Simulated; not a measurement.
# Nb4Ir4, PBE: a self-consistent calculation at fixed positions

Program: an electronic-structure code (development build), plane waves with its own PAW datasets. The cell is a slab in vacuum. It was generated, and needn't be a real material.

## Input

Lengths are in Å, energies in eV and positions fractional. Keys for the starting density, mixing and convergence are left out.

```yaml
crystal:
  lattice:
    - [4.058553, 0.0, 0.0]
    - [0.036693, -3.945875, 0.0]
    - [0.0, 0.0, 22.566792]
  atoms:
    - { symbol: Nb, position: [0.95407, 0.527229, 0.143831], spin: 1.0 }
    - { symbol: Nb, position: [0.059, 0.517185, 0.322164], spin: 1.0 }
    - { symbol: Nb, position: [0.609466, 0.48869, 0.043412], spin: 1.0 }
    - { symbol: Nb, position: [0.524271, 0.545883, 0.230876], spin: 1.0 }
    - { symbol: Ir, position: [0.491526, 0.999853, 0.13584], spin: 1.0 }
    - { symbol: Ir, position: [0.595563, 0.008536, 0.299001], spin: 1.0 }
    - { symbol: Ir, position: [0.988284, 0.964755, 0.046166], spin: 1.0 }
    - { symbol: Ir, position: [0.106881, 0.933434, 0.217369], spin: 1.0 }
kpoints:
  mp_grid: { grid: [5, 5, 1], shift: [0.0, 0.0, 0.0] }
magnetization:
  spin_polarized: true
scf:
  occupations: { method: fermi_dirac }
hamiltonian:
  pseudopotentials: { kind: paw }
  xc: pbe
basis:
  ecutwfc: 420
```

## Result

- Free energy: -65946.0994 eV per cell, -8243.2624 eV per atom (its zero depends on the PAW datasets)
- Energy extrapolated to zero smearing: -65945.9449 eV per cell
- Valence electrons: 120
- k-points at the start of the run: 13
- Spin: collinear, with every site's spin moment under 0.01 μB

Electrons near each atom are the smooth valence density's integral over a sphere (radii in Å: Nb 1.40, Ir 1.40). The spheres may overlap, only waves up to 11 Å⁻¹ are summed, and the values aren't ionic charges.

| Atom | Electrons |
|---|---|
| Nb 1 | 11.73 |
| Nb 2 | 11.15 |
| Nb 3 | 11.39 |
| Nb 4 | 12.05 |
| Ir 5 | 16.20 |
| Ir 6 | 16.15 |
| Ir 7 | 16.00 |
| Ir 8 | 16.57 |

Long-wave Fourier components of the smooth valence density, as its integral over the cell times exp(-iG·r), in electrons:

| h k l | d, Å | Re | Im |
|---|---|---|---|
| 0 0 1 | 22.567 | 41.7 | -87.8 |
| 0 0 2 | 11.283 | -28.8 | -33.8 |
| 0 0 3 | 7.522 | 5.00 | 1.71 |
| 0 0 4 | 5.642 | 8.84 | -22.4 |
| 0 0 5 | 4.513 | -8.07 | -10.3 |
| 1 0 0 | 4.058 | 0.53 | 6.01 |
| 1 0 1 | 3.994 | 4.06 | 7.90 |
| 1 0 -1 | 3.994 | 2.17 | 2.52 |
| 0 1 0 | 3.946 | 14.0 | 11.5 |
| 0 1 1 | 3.887 | 16.6 | -6.30 |
| 0 1 -1 | 3.887 | -2.11 | 14.4 |
| 1 0 2 | 3.819 | 7.90 | 6.26 |
| 1 0 -2 | 3.819 | 6.28 | 7.48 |
| 0 0 6 | 3.761 | 8.07 | -4.51 |

This state isn't known to be the ground state.
